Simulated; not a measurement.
# Se2K2Cu2, PBE: a self-consistent calculation at fixed positions

Program: an electronic-structure code (development build), plane waves with its own PAW datasets. The cell is a known structure type with other elements put in, at an estimated volume. It was generated, and needn't be a real material.

## Input

Lengths are in Å, energies in eV and positions fractional. Keys for the starting density, mixing and convergence are left out.

```yaml
crystal:
  lattice:
    - [4.386943, 0.0, 0.0]
    - [0.0, 4.386943, 0.0]
    - [0.0, 0.0, 7.297305]
  atoms:
    - { symbol: Se, position: [0.25, 0.25, 0.723] }
    - { symbol: Se, position: [0.75, 0.75, 0.277] }
    - { symbol: K, position: [0.25, 0.25, 0.151] }
    - { symbol: K, position: [0.75, 0.75, 0.849] }
    - { symbol: Cu, position: [0.75, 0.25, 0.5] }
    - { symbol: Cu, position: [0.25, 0.75, 0.5] }
kpoints:
  mp_grid: { grid: [4, 4, 3], shift: [0.5, 0.5, 0.0] }
magnetization:
  spin_polarized: false
scf:
  occupations: { method: fermi_dirac }
  lower_state_search: "off"
hamiltonian:
  pseudopotentials: { kind: paw }
  xc: pbe
basis:
  ecutwfc: 420
```

## Result

- Free energy: -27267.2390 eV per cell, -4544.5398 eV per atom (its zero depends on the PAW datasets)
- Energy extrapolated to zero smearing: -27267.2388 eV per cell
- Valence electrons: 88
- k-points at the start of the run: 6
- Spin: not polarised

Electrons near each atom are the smooth valence density's integral over a sphere (radii in Å: Se 1.40, K 1.40, Cu 1.40). The spheres may overlap, only waves up to 11 Å⁻¹ are summed, and the values aren't ionic charges.

| Atom | Electrons |
|---|---|
| Se 1 | 14.97 |
| Se 2 | 14.97 |
| K 3 | 7.89 |
| K 4 | 7.89 |
| Cu 5 | 18.19 |
| Cu 6 | 18.19 |

Long-wave Fourier components of the smooth valence density, as the integral over the cell of the density times exp(-iG·r), in electrons:

| h k l | d, Å | Re | Im |
|---|---|---|---|
| 0 0 1 | 7.297 | -32.0 | 0.00 |
| 0 1 1 | 3.760 | 14.7 | 0.00 |
| 0 1 -1 | 3.760 | -14.7 | 0.00 |
| 1 0 1 | 3.760 | 14.7 | 0.00 |
| 1 0 -1 | 3.760 | -14.7 | 0.00 |
| 0 0 2 | 3.649 | 4.45 | 0.00 |
| 1 1 0 | 3.102 | -3.12 | 0.00 |
| 1 -1 0 | 3.102 | 3.12 | 0.00 |
| 1 1 1 | 2.855 | -30.7 | 0.00 |
| 1 1 -1 | 2.855 | -30.7 | 0.00 |
| 1 -1 1 | 2.855 | 30.7 | 0.00 |
| 1 -1 -1 | 2.855 | 30.7 | 0.00 |
| 0 1 2 | 2.805 | -15.8 | 0.00 |
| 0 1 -2 | 2.805 | 15.8 | 0.00 |

This state isn't known to be the ground state.
